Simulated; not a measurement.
# Ca, PBE: a self-consistent calculation at fixed positions

Program: an electronic-structure code (development build), plane waves with its own PAW datasets. The system is an isolated atom, molecule or cluster in a periodic box.

## Input

Lengths are in Å, energies in eV and positions fractional. Keys for the starting density, mixing and convergence are left out.

```yaml
crystal:
  lattice:
    - [10.028641, 0.0, 0.0]
    - [0.0, 8.795581, 0.0]
    - [0.0, 0.0, 10.836893]
  atoms:
    - { symbol: Ca, position: [0.506956, 0.473103, 0.286749] }
kpoints:
  mp_grid: { grid: [1, 1, 1], shift: [0.0, 0.0, 0.0] }
magnetization:
  spin_polarized: false
scf:
  occupations: { method: fermi_dirac, width: 0.0442 }
  lower_state_search: "off"
hamiltonian:
  pseudopotentials: { kind: paw }
  xc: pbe
basis:
  ecutwfc: 420
```

## Result

- Free energy: -1815.0107 eV per cell, -1815.0107 eV per atom (its zero depends on the PAW datasets)
- Energy extrapolated to zero smearing: -1815.0107 eV per cell
- Valence electrons: 10
- k-points at the start of the run: 1
- Spin: not polarised

Electrons near each atom are the smooth valence density's integral over a sphere (radii in Å: Ca 1.40). The spheres may overlap, only waves up to 11 Å⁻¹ are summed, and the values aren't ionic charges.

| Atom | Electrons |
|---|---|
| Ca 1 | 8.20 |

Long-wave Fourier components of the smooth valence density, as its integral over the cell times exp(-iG·r), in electrons:

| h k l | d, Å | Re | Im |
|---|---|---|---|
| 0 0 1 | 10.837 | -2.12 | -9.02 |
| 1 0 0 | 10.029 | -9.14 | 0.40 |
| 0 1 0 | 8.796 | -8.78 | -1.50 |
| 1 0 1 | 7.361 | 2.33 | 8.25 |
| 1 0 -1 | 7.361 | 1.60 | -8.42 |
| 0 1 1 | 6.829 | 0.52 | 8.36 |
| 0 1 -1 | 6.829 | 3.26 | -7.72 |
| 1 1 0 | 6.613 | 8.23 | 1.04 |
| 1 -1 0 | 6.613 | 8.11 | -1.75 |
| 1 1 1 | 5.645 | -0.83 | -7.81 |
| 1 1 -1 | 5.645 | -2.74 | 7.37 |
| 1 -1 1 | 5.645 | -3.37 | -7.10 |
| 1 -1 -1 | 5.645 | -0.14 | 7.86 |
| 0 0 2 | 5.418 | -6.95 | 3.46 |

This state isn't known to be the ground state.
